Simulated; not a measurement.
# Cu2CaSeS, HSE06: a self-consistent calculation at fixed positions

Program: an electronic-structure code (development build), plane waves with its own PAW datasets. The cell is a crystal's, with a point defect. It was generated, and needn't be a real material.

## Input

Lengths are in Å, energies in eV and positions fractional. Keys for the starting density, mixing and convergence are left out.

```yaml
crystal:
  lattice:
    - [2.093519, 3.50059, 0.004407]
    - [-1.958836, 3.422831, -0.065626]
    - [0.115945, -0.058517, 6.632649]
  atoms:
    - { symbol: Cu, position: [0.355583, 0.327641, 0.379123], spin: 1.0 }
    - { symbol: Cu, position: [0.682166, 0.646201, 0.632013], spin: 1.0 }
    - { symbol: Ca, position: [0.984732, 0.030254, 0.048196], spin: 0.0 }
    - { symbol: Se, position: [0.403297, 0.279088, 0.73366], spin: 0.0 }
    - { symbol: S, position: [0.648253, 0.716757, 0.287615], spin: 0.0 }
kpoints:
  mp_grid: { grid: [3, 3, 2], shift: [0, 0, 0] }
magnetization:
  spin_polarized: true
scf:
  occupations: { method: fermi_dirac }
hamiltonian:
  pseudopotentials: { kind: paw }
  xc: hse06
basis:
  ecutwfc: 420
```

## Result

The hybrid ran on the mesh above. Its free energy and density were then corrected to a 5×5×3 mesh, by adding the change that a PBE run showed between the two meshes.

- Free energy: -21443.7307 eV per cell, -4288.7461 eV per atom (its zero depends on the PAW datasets)
- Valence electrons: 70
- k-points at the start of the run: 10
- Spin: collinear, with every site's spin moment under 0.01 μB

Electrons near each atom are the smooth valence density's integral over a sphere (radii in Å: Cu 1.40, Ca 1.40, Se 1.40, S 1.32). The spheres may overlap, only waves up to 11 Å⁻¹ are summed, and the values aren't ionic charges.

| Atom | Electrons |
|---|---|
| Cu 1 | 18.75 |
| Cu 2 | 18.80 |
| Ca 3 | 8.44 |
| Se 4 | 15.32 |
| S 5 | 5.59 |

Long-wave Fourier components of the smooth valence density, as its integral over the cell times exp(-iG·r), in electrons:

| h k l | d, Å | Re | Im |
|---|---|---|---|
| 0 0 1 | 6.629 | -19.6 | 8.01 |
| 1 0 0 | 3.555 | -21.7 | -1.59 |
| 1 1 0 | 3.459 | -14.5 | 8.27 |
| 0 1 0 | 3.436 | -13.3 | -11.0 |
| 0 0 2 | 3.314 | -9.80 | -4.41 |
| 1 0 1 | 3.161 | 8.38 | -7.47 |
| 1 0 -1 | 3.106 | 26.8 | 7.44 |
| 0 1 -1 | 3.101 | 21.3 | 5.97 |
| 1 1 -1 | 3.091 | 8.73 | 3.41 |
| 1 1 1 | 3.044 | 21.9 | -7.47 |
| 0 1 1 | 3.003 | 11.9 | -3.90 |
| 1 0 2 | 2.451 | 33.2 | -1.44 |
| 0 1 -2 | 2.434 | -12.9 | 5.87 |
| 1 1 -2 | 2.416 | 30.2 | -4.42 |

This state isn't known to be the ground state.
